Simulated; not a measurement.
# S2, PBE: a self-consistent calculation at fixed positions

Program: an electronic-structure code (development build), plane waves with its own PAW datasets. The cell is a known structure type with other elements put in, then strained and with its atoms displaced. It was generated, and needn't be a real material.

## Input

Lengths are in Å, energies in eV and positions fractional. Keys for the starting density, mixing and convergence are left out.

```yaml
crystal:
  lattice:
    - [3.27062, -0.039582, 0.050035]
    - [-1.669589, 2.843734, -0.048301]
    - [0.078352, -0.042102, 5.111681]
  atoms:
    - { symbol: S, position: [0.228526, 0.598006, 0.200304] }
    - { symbol: S, position: [0.588597, 0.275705, 0.762689] }
kpoints:
  mp_grid: { grid: [6, 6, 4], shift: [0.0, 0.5, 0.5] }
magnetization:
  spin_polarized: false
scf:
  occupations: { method: methfessel_paxton, width: 0.1228 }
  lower_state_search: "off"
hamiltonian:
  pseudopotentials: { kind: paw }
  xc: pbe
basis:
  ecutwfc: 420
```

## Result

- Free energy: -1800.9531 eV per cell, -900.4766 eV per atom (its zero depends on the PAW datasets)
- Energy extrapolated to zero smearing: -1800.9528 eV per cell
- Valence electrons: 12
- k-points at the start of the run: 72
- Spin: not polarised

Electrons near each atom are the smooth valence density's integral over a sphere (radii in Å: S 1.32). The spheres may overlap, only waves up to 11 Å⁻¹ are summed, and the values aren't ionic charges.

| Atom | Electrons |
|---|---|
| S 1 | 4.73 |
| S 2 | 4.73 |

Long-wave Fourier components of the smooth valence density, as its integral over the cell times exp(-iG·r), in electrons:

| h k l | d, Å | Re | Im |
|---|---|---|---|
| 0 0 1 | 5.109 | 1.72 | 0.20 |
| 1 -1 0 | 2.859 | -2.38 | -0.43 |
| 0 1 0 | 2.823 | -2.11 | -0.89 |
| 1 0 0 | 2.800 | -1.52 | -0.98 |
| 0 0 2 | 2.555 | -3.19 | -0.76 |
| 1 -1 1 | 2.532 | 2.33 | 0.71 |
| 0 1 -1 | 2.488 | -2.92 | -0.84 |
| 1 0 1 | 2.474 | -2.42 | -2.00 |
| 1 -1 -1 | 2.459 | -2.94 | -0.18 |
| 0 1 1 | 2.454 | 1.98 | 1.11 |
| 1 0 -1 | 2.437 | 2.21 | 1.09 |
| 1 -1 2 | 1.938 | 1.01 | 0.44 |
| 0 1 -2 | 1.909 | 0.20 | 0.03 |
| 1 0 2 | 1.905 | 0.06 | 0.06 |

This state isn't known to be the ground state.
